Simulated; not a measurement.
# Zn2Ni4O8, a composed functional: a self-consistent calculation at fixed positions

Program: an electronic-structure code (development build), plane waves with its own PAW datasets. The cell is a known structure type with other elements put in, at an estimated volume. It was generated, and needn't be a real material.

## Input

Lengths are in Å, energies in eV and positions fractional. Keys for the starting density, mixing and convergence are left out.

```yaml
crystal:
  lattice:
    - [0.0, 4.08986838, 4.08986838]
    - [4.08986838, 0.0, 4.08986838]
    - [4.08986838, 4.08986838, 0.0]
  atoms:
    - { symbol: Zn, position: [0.125, 0.125, 0.125] }
    - { symbol: Zn, position: [0.875, 0.875, 0.875] }
    - { symbol: Ni, position: [0.5, 0.5, 0.5] }
    - { symbol: Ni, position: [0.0, 0.5, 0.5] }
    - { symbol: Ni, position: [0.5, 0.5, 0.0] }
    - { symbol: Ni, position: [0.5, 0.0, 0.5] }
    - { symbol: O, position: [0.2666, 0.2666, 0.2666] }
    - { symbol: O, position: [0.2998, 0.7334, 0.7334] }
    - { symbol: O, position: [0.2666, 0.2666, 0.7002] }
    - { symbol: O, position: [0.7334, 0.2998, 0.7334] }
    - { symbol: O, position: [0.7002, 0.2666, 0.2666] }
    - { symbol: O, position: [0.7334, 0.7334, 0.7334] }
    - { symbol: O, position: [0.2666, 0.7002, 0.2666] }
    - { symbol: O, position: [0.7334, 0.7334, 0.2998] }
kpoints:
  mp_grid: { grid: [4, 4, 4], shift: [0.0, 0.0, 0.0] }
magnetization:
  spin_polarized: false
scf:
  occupations: { method: fermi_dirac }
  lower_state_search: "off"
hamiltonian:
  pseudopotentials: { kind: paw }
  xc: { exchange: rpw86, correlation: lda }
basis:
  ecutwfc: 420
```

## Result

- Free energy: -34995.6052 eV per cell, -2499.6861 eV per atom (its zero depends on the PAW datasets)
- Energy extrapolated to zero smearing: -34995.3909 eV per cell
- Valence electrons: 144
- k-points at the start of the run: 8
- Spin: not polarised

Electrons near each atom are the smooth valence density's integral over a sphere (radii in Å: Zn 1.40, Ni 1.38, O 0.95). The spheres may overlap, only waves up to 11 Å⁻¹ are summed, and the values aren't ionic charges.

| Atom | Electrons |
|---|---|
| Zn 1 | 11.65 |
| Zn 2 | 11.65 |
| Ni 3 | 18.71 |
| Ni 4 | 18.71 |
| Ni 5 | 18.71 |
| Ni 6 | 18.71 |
| O 7 | 5.74 |
| O 8 | 5.74 |
| O 9 | 5.74 |
| O 10 | 5.74 |
| O 11 | 5.74 |
| O 12 | 5.74 |
| O 13 | 5.74 |
| O 14 | 5.74 |

Long-wave Fourier components of the smooth valence density, as its integral over the cell times exp(-iG·r), in electrons:

| h k l | d, Å | Re | Im |
|---|---|---|---|
| 0 0 1 | 4.723 | -23.8 | 0.00 |
| 0 1 0 | 4.723 | -23.8 | 0.00 |
| 1 0 0 | 4.723 | -23.8 | 0.00 |
| 1 1 1 | 4.723 | 23.8 | 0.00 |
| 0 1 -1 | 2.892 | 17.9 | 0.00 |
| 1 0 -1 | 2.892 | 17.9 | 0.00 |
| 1 1 2 | 2.892 | -17.9 | 0.00 |
| 1 2 1 | 2.892 | -17.9 | 0.00 |
| 1 -1 0 | 2.892 | 17.9 | 0.00 |
| 2 1 1 | 2.892 | -17.9 | 0.00 |
| 1 1 -1 | 2.466 | 33.3 | 0.00 |
| 1 2 0 | 2.466 | -33.3 | 0.00 |
| 1 2 2 | 2.466 | -33.3 | 0.00 |
| 2 1 0 | 2.466 | -33.3 | 0.00 |

This state isn't known to be the ground state.
